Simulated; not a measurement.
# C2Li2, PBE: a self-consistent calculation at fixed positions

Program: an electronic-structure code (development build), plane waves with its own PAW datasets. The cell matches entry 1521871 of the Crystallography Open Database, at 0.976 times its volume per atom.

## Input

Lengths are in Å, energies in eV and positions fractional. Keys for the starting density, mixing and convergence are left out.

```yaml
crystal:
  lattice:
    - [-1.811075, 2.395856, 2.694991]
    - [3.62215, 0.0, 0.0]
    - [1.811075, 2.395856, -2.694991]
  atoms:
    - { symbol: C, position: [0.1269, 0.0, 0.1269] }
    - { symbol: C, position: [0.8731, 0.0, 0.8731] }
    - { symbol: Li, position: [0.736, 0.236, 0.264] }
    - { symbol: Li, position: [0.264, 0.764, 0.736] }
kpoints:
  mp_grid: { grid: [5, 6, 5], shift: [0.0, 0.5, 0.0] }
magnetization:
  spin_polarized: false
scf:
  occupations: { method: fermi_dirac, width: 0.0447 }
  lower_state_search: "off"
hamiltonian:
  pseudopotentials: { kind: paw }
  xc: pbe
basis:
  ecutwfc: 420
```

## Result

- Free energy: -911.1862 eV per cell, -227.7966 eV per atom (its zero depends on the PAW datasets)
- Energy extrapolated to zero smearing: -911.1862 eV per cell
- Valence electrons: 14
- k-points at the start of the run: 45
- Spin: not polarised

Electrons near each atom are the smooth valence density's integral over a sphere (radii in Å: C 1.06, Li 1.40). The spheres may overlap, only waves up to 11 Å⁻¹ are summed, and the values aren't ionic charges.

| Atom | Electrons |
|---|---|
| C 1 | 4.35 |
| C 2 | 4.35 |
| Li 3 | 2.96 |
| Li 4 | 2.96 |

Long-wave Fourier components of the smooth valence density, as its integral over the cell times exp(-iG·r), in electrons:

| h k l | d, Å | Re | Im |
|---|---|---|---|
| 0 0 1 | 3.581 | 3.50 | 0.00 |
| 1 0 0 | 3.581 | 3.50 | 0.00 |
| 0 1 0 | 3.006 | 5.23 | 0.00 |
| 1 -1 -1 | 3.006 | 5.23 | 0.00 |
| 0 1 1 | 2.889 | -0.53 | 0.00 |
| 1 -1 0 | 2.889 | -0.53 | 0.00 |
| 1 0 -1 | 2.695 | 0.83 | 0.00 |
| 1 0 1 | 2.396 | 3.22 | 0.00 |
| 0 1 -1 | 1.971 | 4.57 | 0.00 |
| 1 1 0 | 1.971 | 4.57 | 0.00 |
| 1 -1 -2 | 1.971 | 4.57 | 0.00 |
| 2 -1 -1 | 1.971 | 4.57 | 0.00 |
| 0 1 2 | 1.874 | 0.26 | 0.00 |
| 1 1 1 | 1.874 | 0.26 | 0.00 |

This state isn't known to be the ground state.
